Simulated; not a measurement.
# Pr3Mg3Pd3, r2SCAN: a self-consistent calculation at fixed positions

Program: an electronic-structure code (development build), plane waves with its own PAW datasets. The cell is a known structure type with other elements put in, then strained and with its atoms displaced. It was generated, and needn't be a real material.

## Input

Lengths are in Å, energies in eV and positions fractional. Keys for the starting density, mixing and convergence are left out.

```yaml
crystal:
  lattice:
    - [7.543777, 0.130448, 0.081494]
    - [-3.658917, 6.639338, 0.019225]
    - [0.0447, 0.037984, 4.207326]
  atoms:
    - { symbol: Pr, position: [0.633341, 0.997036, 0.020251] }
    - { symbol: Pr, position: [0.388027, 0.407711, 0.024507] }
    - { symbol: Pr, position: [0.011184, 0.62101, 0.994488] }
    - { symbol: Mg, position: [0.23392, 0.987173, 0.493057] }
    - { symbol: Mg, position: [0.783654, 0.764134, 0.578269] }
    - { symbol: Mg, position: [0.985915, 0.224772, 0.4544] }
    - { symbol: Pd, position: [0.009397, 0.995524, 0.957209] }
    - { symbol: Pd, position: [0.685527, 0.363103, 0.469459] }
    - { symbol: Pd, position: [0.338724, 0.662652, 0.519337] }
kpoints:
  mp_grid: { grid: [3, 3, 4], shift: [0.0, 0.5, 0.0] }
magnetization:
  spin_polarized: false
scf:
  occupations: { method: fermi_dirac, width: 0.0647 }
  lower_state_search: standard
hamiltonian:
  pseudopotentials: { kind: paw }
  xc: r2scan
basis:
  ecutwfc: 500
```

## Result

- Free energy: -47582.2797 eV per cell, -5286.9200 eV per atom (its zero depends on the PAW datasets)
- Energy extrapolated to zero smearing: -47582.0035 eV per cell
- Valence electrons: 123
- k-points at the start of the run: 19
- Spin: not polarised

Electrons near each atom are the smooth valence density's integral over a sphere (radii in Å: Pr 1.40, Mg 1.40, Pd 1.40). The spheres may overlap, only waves up to 11 Å⁻¹ are summed, and the values aren't ionic charges.

| Atom | Electrons |
|---|---|
| Pr 1 | 10.39 |
| Pr 2 | 10.37 |
| Pr 3 | 10.42 |
| Mg 4 | 9.03 |
| Mg 5 | 9.18 |
| Mg 6 | 9.04 |
| Pd 7 | 17.52 |
| Pd 8 | 17.25 |
| Pd 9 | 17.30 |

Long-wave Fourier components of the smooth valence density, as its integral over the cell times exp(-iG·r), in electrons:

| h k l | d, Å | Re | Im |
|---|---|---|---|
| 0 1 0 | 6.701 | 2.50 | 4.57 |
| 1 0 0 | 6.668 | 8.57 | 1.14 |
| 1 -1 0 | 6.478 | 7.06 | -0.07 |
| 0 0 1 | 4.206 | -13.5 | 2.03 |
| 1 1 0 | 3.902 | 28.6 | 0.53 |
| 1 -2 0 | 3.787 | 21.5 | 3.00 |
| 2 -1 0 | 3.770 | 23.4 | -6.52 |
| 1 0 1 | 3.602 | 12.7 | 2.90 |
| 0 1 1 | 3.591 | 4.99 | 3.92 |
| 1 -1 1 | 3.543 | 13.7 | 8.24 |
| 0 1 -1 | 3.535 | 24.5 | -3.76 |
| 1 0 -1 | 3.515 | 12.1 | -4.81 |
| 1 -1 -1 | 3.512 | 13.9 | -5.11 |
| 0 2 0 | 3.350 | 7.25 | 1.89 |

This state isn't known to be the ground state.
